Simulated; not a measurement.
# CoTaSr2O6, PBE +U: a self-consistent calculation at fixed positions

Program: an electronic-structure code (development build), plane waves with its own PAW datasets. The cell is a known structure type with other elements put in, at an estimated volume. It was generated, and needn't be a real material.

## Input

Lengths are in Å, energies in eV and positions fractional. Keys for the starting density, mixing and convergence are left out.

```yaml
crystal:
  lattice:
    - [0.0, 3.93283494, 3.93283494]
    - [3.93283494, 0.0, 3.93283494]
    - [3.93283494, 3.93283494, 0.0]
  atoms:
    - { symbol: Co, position: [0.0, 0.0, 0.0], spin: 4.0 }
    - { symbol: Ta, position: [0.5, 0.5, 0.5] }
    - { symbol: Sr, position: [0.25, 0.25, 0.25] }
    - { symbol: Sr, position: [0.75, 0.75, 0.75] }
    - { symbol: O, position: [0.752998159, 0.247001841, 0.247001841] }
    - { symbol: O, position: [0.247001841, 0.752998159, 0.752998159] }
    - { symbol: O, position: [0.247001841, 0.752998159, 0.247001841] }
    - { symbol: O, position: [0.752998159, 0.247001841, 0.752998159] }
    - { symbol: O, position: [0.247001841, 0.247001841, 0.752998159] }
    - { symbol: O, position: [0.752998159, 0.752998159, 0.247001841] }
kpoints:
  mp_grid: { grid: [4, 4, 4], shift: [0.0, 0.0, 0.0] }
magnetization:
  spin_polarized: true
scf:
  occupations: { method: fermi_dirac, width: 0.0161 }
hamiltonian:
  pseudopotentials: { kind: paw }
  xc: pbe
  hubbard:
    projectors: all-electron-ortho-atomic
    sites: [{ species: Co, l: d, u_eff: 3.62 }]
basis:
  ecutwfc: 420
```

## Result

- Free energy: -25559.9978 eV per cell, -2555.9998 eV per atom (its zero depends on the PAW datasets)
- Energy extrapolated to zero smearing: -25559.9978 eV per cell
- Valence electrons: 86
- k-points at the start of the run: 36 (the crystal's symmetry wasn't imposed)
- Spin: collinear, with every site's spin moment under 0.01 μB

Electrons near each atom are the smooth valence density's integral over a sphere (radii in Å: Co 1.39, Ta 1.40, Sr 1.40, O 0.95). The spheres may overlap, only waves up to 11 Å⁻¹ are summed, and the values aren't ionic charges.

| Atom | Electrons |
|---|---|
| Co 1 | 17.50 |
| Ta 2 | 11.93 |
| Sr 3 | 8.03 |
| Sr 4 | 8.03 |
| O 5 | 5.73 |
| O 6 | 5.73 |
| O 7 | 5.73 |
| O 8 | 5.73 |
| O 9 | 5.73 |
| O 10 | 5.73 |

Eigenvalues of the Hubbard occupation matrices (spin up; spin down):

- Co 1 3d: 0.33 0.33 0.99 0.99 0.99; 0.33 0.33 0.99 0.99 0.99

Long-wave Fourier components of the smooth valence density, as its integral over the cell times exp(-iG·r), in electrons:

| h k l | d, Å | Re | Im |
|---|---|---|---|
| 0 1 0 | 4.541 | 5.96 | 0.00 |
| 1 0 0 | 4.541 | 5.96 | 0.00 |
| 1 1 1 | 4.541 | 5.96 | 0.00 |
| 0 0 1 | 4.541 | 5.96 | 0.00 |
| 0 1 1 | 3.933 | 20.3 | 0.00 |
| 1 0 1 | 3.933 | 20.3 | 0.00 |
| 1 1 0 | 3.933 | 20.3 | 0.00 |
| 1 2 1 | 2.781 | 17.6 | 0.00 |
| 2 1 1 | 2.781 | 17.6 | 0.00 |
| 0 1 -1 | 2.781 | 17.6 | 0.00 |
| 1 0 -1 | 2.781 | 17.6 | 0.00 |
| 1 1 2 | 2.781 | 17.6 | 0.00 |
| 1 -1 0 | 2.781 | 17.6 | 0.00 |
| 0 1 2 | 2.372 | 6.02 | 0.00 |

This state isn't known to be the ground state.
